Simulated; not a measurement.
# Pd5I2Al, PBE: a self-consistent calculation at fixed positions

Program: an electronic-structure code (development build), plane waves with its own PAW datasets. The cell is strained, with displaced atoms. It was generated, and needn't be a real material.

## Input

Lengths are in Å, energies in eV and positions fractional. Keys for the starting density, mixing and convergence are left out.

```yaml
crystal:
  lattice:
    - [0.025788, 4.211006, -0.02846]
    - [4.13889, 0.025788, 0.024199]
    - [2.023934, 2.187085, -10.042533]
  atoms:
    - { symbol: Pd, position: [0.99611, 0.992851, 0.993871] }
    - { symbol: I, position: [0.191482, 0.211237, 0.639405] }
    - { symbol: I, position: [0.842728, 0.823189, 0.367143] }
    - { symbol: Pd, position: [0.544629, 0.120034, 0.830899] }
    - { symbol: Pd, position: [0.118654, 0.599116, 0.81995] }
    - { symbol: Pd, position: [0.405599, 0.918296, 0.184775] }
    - { symbol: Pd, position: [0.911259, 0.38476, 0.18037] }
    - { symbol: Al, position: [0.472774, 0.47654, 0.011804] }
kpoints:
  mp_grid: { grid: [5, 5, 2], shift: [0.0, 0.5, 0.0] }
magnetization:
  spin_polarized: false
scf:
  occupations: { method: fermi_dirac }
  lower_state_search: "off"
hamiltonian:
  pseudopotentials: { kind: paw }
  xc: pbe
basis:
  ecutwfc: 420
```

## Result

- Free energy: -50430.3560 eV per cell, -6303.7945 eV per atom (its zero depends on the PAW datasets)
- Energy extrapolated to zero smearing: -50430.2923 eV per cell
- Valence electrons: 127
- k-points at the start of the run: 26
- Spin: not polarised

Electrons near each atom are the smooth valence density's integral over a sphere (radii in Å: Pd 1.40, I 1.40, Al 1.40). The spheres may overlap, only waves up to 11 Å⁻¹ are summed, and the values aren't ionic charges.

| Atom | Electrons |
|---|---|
| Pd 1 | 17.34 |
| I 2 | 15.08 |
| I 3 | 15.08 |
| Pd 4 | 17.33 |
| Pd 5 | 17.30 |
| Pd 6 | 17.26 |
| Pd 7 | 17.27 |
| Al 8 | 2.05 |

Long-wave Fourier components of the smooth valence density, as its integral over the cell times exp(-iG·r), in electrons:

| h k l | d, Å | Re | Im |
|---|---|---|---|
| 0 0 1 | 10.039 | 28.7 | 0.14 |
| 0 0 2 | 5.020 | -24.9 | 2.94 |
| 1 0 1 | 4.132 | 25.1 | -5.20 |
| 1 0 0 | 4.109 | 21.4 | -7.20 |
| 0 1 0 | 4.063 | 21.9 | -4.34 |
| 0 1 1 | 4.044 | 24.1 | -5.94 |
| 1 0 2 | 3.586 | -4.77 | 4.95 |
| 1 0 -1 | 3.542 | -15.9 | 1.91 |
| 0 1 -1 | 3.539 | -7.47 | 2.40 |
| 0 1 2 | 3.502 | -9.78 | 4.97 |
| 0 0 3 | 3.346 | -17.2 | 3.86 |
| 1 1 1 | 2.970 | -14.4 | -1.97 |
| 1 -1 0 | 2.933 | -12.8 | -3.06 |
| 1 0 3 | 2.926 | 29.0 | 0.98 |

This state isn't known to be the ground state.
